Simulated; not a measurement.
# Cs2Sm2Zn2Se6, PBE: a self-consistent calculation at fixed positions

Program: an electronic-structure code (development build), plane waves with its own PAW datasets. The cell is a known structure type with other elements put in, then strained and with its atoms displaced. It was generated, and needn't be a real material.

## Input

Lengths are in Å, energies in eV and positions fractional. Keys for the starting density, mixing and convergence are left out.

```yaml
crystal:
  lattice:
    - [4.251236, -0.097578, -0.048688]
    - [2.312543, -8.304989, 0.056647]
    - [0.128789, 0.111834, -11.007482]
  atoms:
    - { symbol: Cs, position: [0.737337, 0.510335, 0.752998] }
    - { symbol: Cs, position: [0.26415, 0.486549, 0.250977] }
    - { symbol: Sm, position: [0.023909, 0.982878, 0.997674] }
    - { symbol: Sm, position: [0.992838, 0.005779, 0.512349] }
    - { symbol: Zn, position: [0.472563, 0.07286, 0.758018] }
    - { symbol: Zn, position: [0.536759, 0.936905, 0.243138] }
    - { symbol: Se, position: [0.378181, 0.261109, 0.949843] }
    - { symbol: Se, position: [0.628853, 0.757931, 0.445485] }
    - { symbol: Se, position: [0.612177, 0.760346, 0.060309] }
    - { symbol: Se, position: [0.380137, 0.236777, 0.54635] }
    - { symbol: Se, position: [0.070152, 0.887114, 0.749238] }
    - { symbol: Se, position: [0.953736, 0.104622, 0.245435] }
kpoints:
  mp_grid: { grid: [5, 3, 2], shift: [0.5, 0.5, 0.5] }
magnetization:
  spin_polarized: false
scf:
  occupations: { method: fermi_dirac }
  lower_state_search: "off"
hamiltonian:
  pseudopotentials: { kind: paw }
  xc: pbe
basis:
  ecutwfc: 420
```

## Result

- Free energy: -67289.9642 eV per cell, -5607.4970 eV per atom (its zero depends on the PAW datasets)
- Energy extrapolated to zero smearing: -67289.1451 eV per cell
- Valence electrons: 170
- k-points at the start of the run: 15
- Spin: not polarised

Electrons near each atom are the smooth valence density's integral over a sphere (radii in Å: Cs 1.40, Sm 1.40, Zn 1.40, Se 1.40). The spheres may overlap, only waves up to 11 Å⁻¹ are summed, and the values aren't ionic charges.

| Atom | Electrons |
|---|---|
| Cs 1 | 6.69 |
| Cs 2 | 6.70 |
| Sm 3 | 13.63 |
| Sm 4 | 13.65 |
| Zn 5 | 11.10 |
| Zn 6 | 11.21 |
| Se 7 | 14.95 |
| Se 8 | 14.95 |
| Se 9 | 15.07 |
| Se 10 | 15.01 |
| Se 11 | 15.11 |
| Se 12 | 15.08 |

Long-wave Fourier components of the smooth valence density, as the integral over the cell of the density times exp(-iG·r), in electrons:

| h k l | d, Å | Re | Im |
|---|---|---|---|
| 0 0 1 | 11.004 | 1.28 | -0.33 |
| 0 1 0 | 8.248 | 59.6 | 0.88 |
| 0 1 -1 | 6.667 | -9.58 | 1.53 |
| 0 1 1 | 6.535 | 7.83 | 1.31 |
| 0 0 2 | 5.502 | 8.53 | -2.28 |
| 0 1 -2 | 4.622 | -5.06 | 2.80 |
| 0 1 2 | 4.534 | -2.17 | -4.61 |
| 1 1 0 | 4.159 | -8.78 | 0.39 |
| 0 2 0 | 4.124 | -2.08 | 3.88 |
| 1 0 0 | 4.068 | -11.3 | -2.43 |
| 1 1 1 | 3.914 | -13.0 | 2.62 |
| 0 2 -1 | 3.889 | 8.75 | 6.31 |
| 1 1 -1 | 3.868 | 16.2 | -3.23 |
| 1 0 1 | 3.851 | 13.8 | -1.62 |

This state isn't known to be the ground state. Spin polarisation was switched off, and a magnetic state may lie much lower.
